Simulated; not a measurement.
# Sb2Nd2Mn2F2, a composed functional: a self-consistent calculation at fixed positions

Program: an electronic-structure code (development build), plane waves with its own PAW datasets. The cell is a known structure type with other elements put in, then strained and with its atoms displaced. It was generated, and needn't be a real material.

## Input

Lengths are in Å, energies in eV and positions fractional. Keys for the starting density, mixing and convergence are left out.

```yaml
crystal:
  lattice:
    - [4.281095, -0.077075, -0.0296]
    - [-0.077075, 4.220306, -0.023352]
    - [-0.06477, -0.051099, 9.533578]
  atoms:
    - { symbol: Sb, position: [0.97509, 0.505419, 0.334139] }
    - { symbol: Sb, position: [0.5454, 0.971159, 0.670376] }
    - { symbol: Nd, position: [0.512382, 0.983629, 0.130929] }
    - { symbol: Nd, position: [0.985986, 0.505371, 0.863042] }
    - { symbol: Mn, position: [0.011752, 0.991352, 0.496835] }
    - { symbol: Mn, position: [0.500804, 0.480618, 0.506508] }
    - { symbol: F, position: [0.499457, 0.503157, 0.002915] }
    - { symbol: F, position: [0.016906, 0.969422, 0.999105] }
kpoints:
  mp_grid: { grid: [4, 4, 2], shift: [0.0, 0.0, 0.5] }
magnetization:
  spin_polarized: false
scf:
  occupations: { method: fermi_dirac, width: 0.013 }
  lower_state_search: standard
hamiltonian:
  pseudopotentials: { kind: paw }
  xc: { exchange: r2scan, correlation: pbe }
total_charge: -1
basis:
  ecutwfc: 500
```

## Result

- Free energy: -37098.7897 eV per cell, -4637.3487 eV per atom (its zero depends on the PAW datasets)
- Energy extrapolated to zero smearing: -37098.7729 eV per cell
- Valence electrons: 103
- k-points at the start of the run: 16
- Spin: not polarised

Electrons near each atom are the smooth valence density's integral over a sphere (radii in Å: Sb 1.40, Nd 1.40, Mn 1.40, F 0.96). The spheres may overlap, only waves up to 11 Å⁻¹ are summed, and the values aren't ionic charges.

| Atom | Electrons |
|---|---|
| Sb 1 | 13.33 |
| Sb 2 | 13.34 |
| Nd 3 | 11.58 |
| Nd 4 | 11.59 |
| Mn 5 | 14.43 |
| Mn 6 | 14.42 |
| F 7 | 6.80 |
| F 8 | 6.80 |

Long-wave Fourier components of the smooth valence density, as its integral over the cell times exp(-iG·r), in electrons:

| h k l | d, Å | Re | Im |
|---|---|---|---|
| 0 0 1 | 9.532 | -12.2 | 0.74 |
| 0 0 2 | 4.766 | 23.6 | -0.43 |
| 1 0 0 | 4.279 | 0.25 | 5.04 |
| 0 1 0 | 4.218 | -0.26 | 4.11 |
| 1 0 -1 | 3.924 | 0.66 | 4.92 |
| 1 0 1 | 3.883 | -1.98 | -7.18 |
| 0 1 -1 | 3.873 | 1.27 | -3.47 |
| 0 1 1 | 3.841 | -0.51 | 6.93 |
| 1 0 -2 | 3.206 | -1.18 | -35.0 |
| 0 0 3 | 3.178 | -3.24 | -0.99 |
| 0 1 -2 | 3.176 | -1.32 | 27.4 |
| 1 0 2 | 3.162 | 0.65 | 27.2 |
| 0 1 2 | 3.141 | 1.62 | -28.5 |
| 1 -1 0 | 3.060 | 1.26 | -1.42 |

This state isn't known to be the ground state.
